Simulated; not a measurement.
# O3PbTi, PBE with spin-orbit coupling: a self-consistent calculation at fixed positions

Program: an electronic-structure code (development build), plane waves with its own PAW datasets. The cell is strained, with displaced atoms. It was generated, and needn't be a real material.

## Input

Lengths are in Å, energies in eV and positions fractional. Keys for the starting density, mixing and convergence are left out.

```yaml
crystal:
  lattice:
    - [3.91022123, -0.00696235, 0.00073018]
    - [-0.00696235, 3.9191934, 0.00282358]
    - [0.00077337, 0.00299058, 4.14401485]
  atoms:
    - { symbol: O, position: [0.48569011, 0.99501997, 0.61774549] }
    - { symbol: O, position: [0.99916507, 0.49512551, 0.61145365] }
    - { symbol: O, position: [0.49643518, 0.48738326, 0.12619335] }
    - { symbol: Pb, position: [0.99585871, 0.00190082, 0.9974622] }
    - { symbol: Ti, position: [0.4926981, 0.49662864, 0.53826375], spin: 1, spin_axis: [0.00019, 0.00072, 1.0] }
kpoints:
  mp_grid: { grid: [5, 5, 4], shift: [0.0, 0.0, 0.5] }
magnetization:
  noncollinear: true
  spin_orbit: true
scf:
  occupations: { method: fermi_dirac }
hamiltonian:
  pseudopotentials: { kind: paw_fr }
  xc: pbe
basis:
  ecutwfc: 420
```

## Result

- Free energy: -16150.8525 eV per cell, -3230.1705 eV per atom (its zero depends on the PAW datasets)
- Energy extrapolated to zero smearing: -16150.8525 eV per cell
- Valence electrons: 44
- k-points at the start of the run: 100
- Spin: spinor wavefunctions, with every site's spin moment under 0.01 μB

Electrons near each atom are the smooth valence density's integral over a sphere (radii in Å: O 0.95, Pb 1.40, Ti 1.40). The spheres may overlap, only waves up to 11 Å⁻¹ are summed, and the values aren't ionic charges.

| Atom | Electrons |
|---|---|
| O 1 | 5.70 |
| O 2 | 5.70 |
| O 3 | 5.73 |
| Pb 4 | 11.86 |
| Ti 5 | 12.22 |

Long-wave Fourier components of the smooth valence density, as the integral over the cell of the density times exp(-iG·r), in electrons:

| h k l | d, Å | Re | Im |
|---|---|---|---|
| 0 0 1 | 4.144 | -3.10 | 5.35 |
| 0 1 0 | 3.919 | -4.32 | -0.69 |
| 1 0 0 | 3.910 | -4.31 | -0.70 |
| 0 1 1 | 2.849 | 10.6 | 1.50 |
| 0 1 -1 | 2.845 | 11.1 | -1.85 |
| 1 0 1 | 2.845 | 10.8 | 2.14 |
| 1 0 -1 | 2.844 | 10.3 | -0.74 |
| 1 -1 0 | 2.773 | 9.30 | 0.05 |
| 1 1 0 | 2.763 | 9.27 | 0.32 |
| 1 -1 -1 | 2.305 | 7.95 | 5.97 |
| 1 -1 1 | 2.304 | 7.73 | -5.95 |
| 1 1 1 | 2.300 | 8.36 | -5.54 |
| 1 1 -1 | 2.298 | 7.25 | 6.31 |
| 0 0 2 | 2.072 | 9.71 | -11.7 |

This state isn't known to be the ground state.
